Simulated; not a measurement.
# Rh3Np, PBEsol with spin-orbit coupling: a self-consistent calculation at fixed positions

Program: an electronic-structure code (development build), plane waves with its own PAW datasets. The cell matches entry 1523565 of the Crystallography Open Database, at 1.048 times its volume per atom.

## Input

Lengths are in Å, energies in eV and positions fractional. Keys for the starting density, mixing and convergence are left out.

```yaml
crystal:
  lattice:
    - [4.09799228, 0.0, 0.0]
    - [0.0, 4.09799228, 0.0]
    - [0.0, 0.0, 4.09799228]
  atoms:
    - { symbol: Rh, position: [0.0, 0.5, 0.5], spin: 1, spin_axis: [-0.03558, 0.73507, 0.67706] }
    - { symbol: Rh, position: [0.5, 0.0, 0.5], spin: 1, spin_axis: [-0.03558, 0.73507, 0.67706] }
    - { symbol: Rh, position: [0.5, 0.5, 0.0], spin: 1, spin_axis: [-0.03558, 0.73507, 0.67706] }
    - { symbol: Np, position: [0.0, 0.0, 0.0], spin: 3, spin_axis: [-0.03558, 0.73507, 0.67706] }
kpoints:
  mp_grid: { grid: [5, 5, 5], shift: [0.5, 0.5, 0.5] }
magnetization:
  noncollinear: true
  spin_orbit: true
scf:
  occupations: { method: fermi_dirac }
hamiltonian:
  pseudopotentials: { kind: paw_fr }
  xc: pbesol
basis:
  ecutwfc: 420
```

## Result

- Free energy: -33488.8276 eV per cell, -8372.2069 eV per atom (its zero depends on the PAW datasets)
- Energy extrapolated to zero smearing: -33488.6857 eV per cell
- Valence electrons: 66
- k-points at the start of the run: 63
- Spin: spinor wavefunctions
- Total spin moment of the cell: about (-0.8, 0.8, 0.8) μB

Electrons near each atom are the smooth valence density's integral over a sphere (radii in Å: Rh 1.40, Np 1.40). The spheres may overlap, only waves up to 11 Å⁻¹ are summed, and the values aren't ionic charges. The spin moments are the program's own, under a smooth weight round each atom that overlaps its neighbours', so an atom can show some of a neighbour's spin and they needn't add up to the total.

| Atom | Electrons | Spin moment (x, y, z), μB |
|---|---|---|
| Rh 1 | 16.25 | 0.11, -0.11, -0.11 |
| Rh 2 | 16.25 | 0.11, -0.10, -0.11 |
| Rh 3 | 16.25 | 0.11, -0.11, -0.10 |
| Np 4 | 12.17 | -0.97, 0.94, 0.94 |

Long-wave Fourier components of the smooth valence density, as the integral over the cell of the density times exp(-iG·r), in electrons:

| h k l | d, Å | Re | Im |
|---|---|---|---|
| 0 0 1 | 4.098 | -3.86 | 0.00 |
| 0 1 0 | 4.098 | -3.86 | 0.00 |
| 1 0 0 | 4.098 | -3.86 | 0.00 |
| 0 1 1 | 2.898 | -4.27 | 0.00 |
| 0 1 -1 | 2.898 | -4.27 | 0.00 |
| 1 0 1 | 2.898 | -4.27 | 0.00 |
| 1 0 -1 | 2.898 | -4.27 | 0.00 |
| 1 1 0 | 2.898 | -4.27 | 0.00 |
| 1 -1 0 | 2.898 | -4.27 | 0.00 |
| 1 1 1 | 2.366 | 29.2 | 0.00 |
| 1 1 -1 | 2.366 | 29.2 | 0.00 |
| 1 -1 1 | 2.366 | 29.2 | 0.00 |
| 1 -1 -1 | 2.366 | 29.2 | 0.00 |
| 0 0 2 | 2.049 | 23.6 | 0.00 |

This state isn't known to be the ground state. An open f shell has many self-consistent states, and a run often ends in a higher one.
